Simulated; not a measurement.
# Ba2F2Zn2Sb2, PBE: a self-consistent calculation at fixed positions

Program: an electronic-structure code (development build), plane waves with its own PAW datasets. The cell is strained, with displaced atoms. It was generated, and needn't be a real material.

## Input

Lengths are in Å, energies in eV and positions fractional. Keys for the starting density, mixing and convergence are left out.

```yaml
crystal:
  lattice:
    - [4.415336, -0.084628, -0.165703]
    - [-0.084628, 4.498677, -0.11843]
    - [-0.365089, -0.260935, 9.741976]
  atoms:
    - { symbol: Ba, position: [0.766843, 0.695694, 0.313337] }
    - { symbol: Ba, position: [0.269701, 0.28189, 0.667135] }
    - { symbol: F, position: [0.227704, 0.713306, 0.486111] }
    - { symbol: F, position: [0.79647, 0.204806, 0.479707] }
    - { symbol: Zn, position: [0.292507, 0.750258, 0.994086] }
    - { symbol: Zn, position: [0.710589, 0.248482, 0.02212] }
    - { symbol: Sb, position: [0.208527, 0.298296, 0.159943] }
    - { symbol: Sb, position: [0.781412, 0.711535, 0.828426] }
kpoints:
  mp_grid: { grid: [4, 4, 2], shift: [0.5, 0.5, 0.5] }
magnetization:
  spin_polarized: false
scf:
  occupations: { method: fermi_dirac }
  lower_state_search: "off"
hamiltonian:
  pseudopotentials: { kind: paw }
  xc: pbe
basis:
  ecutwfc: 420
```

## Result

- Free energy: -33130.3470 eV per cell, -4141.2934 eV per atom (its zero depends on the PAW datasets)
- Energy extrapolated to zero smearing: -33130.3468 eV per cell
- Valence electrons: 88
- k-points at the start of the run: 16
- Spin: not polarised

Electrons near each atom are the smooth valence density's integral over a sphere (radii in Å: Ba 1.40, F 0.96, Zn 1.40, Sb 1.40). The spheres may overlap, only waves up to 11 Å⁻¹ are summed, and the values aren't ionic charges.

| Atom | Electrons |
|---|---|
| Ba 1 | 7.39 |
| Ba 2 | 7.36 |
| F 3 | 6.68 |
| F 4 | 6.67 |
| Zn 5 | 11.20 |
| Zn 6 | 11.27 |
| Sb 7 | 13.34 |
| Sb 8 | 13.22 |

Long-wave Fourier components of the smooth valence density, as its integral over the cell times exp(-iG·r), in electrons:

| h k l | d, Å | Re | Im |
|---|---|---|---|
| 0 0 1 | 9.710 | 15.6 | -2.60 |
| 0 0 2 | 4.855 | 13.5 | -1.00 |
| 0 1 0 | 4.491 | -8.97 | 0.08 |
| 1 0 0 | 4.403 | 2.77 | 0.04 |
| 0 1 -1 | 4.165 | 9.14 | -1.05 |
| 1 0 -1 | 4.131 | 2.38 | 1.86 |
| 0 1 1 | 3.993 | -13.2 | 1.12 |
| 1 0 1 | 3.900 | -12.2 | -1.44 |
| 1 0 -2 | 3.393 | 16.4 | -3.75 |
| 0 1 -2 | 3.392 | 29.8 | -2.05 |
| 0 0 3 | 3.237 | -5.56 | -6.90 |
| 1 -1 0 | 3.211 | -3.64 | 3.57 |
| 0 1 2 | 3.210 | -20.0 | -0.80 |
| 1 0 2 | 3.144 | -22.8 | -1.47 |

This state isn't known to be the ground state.
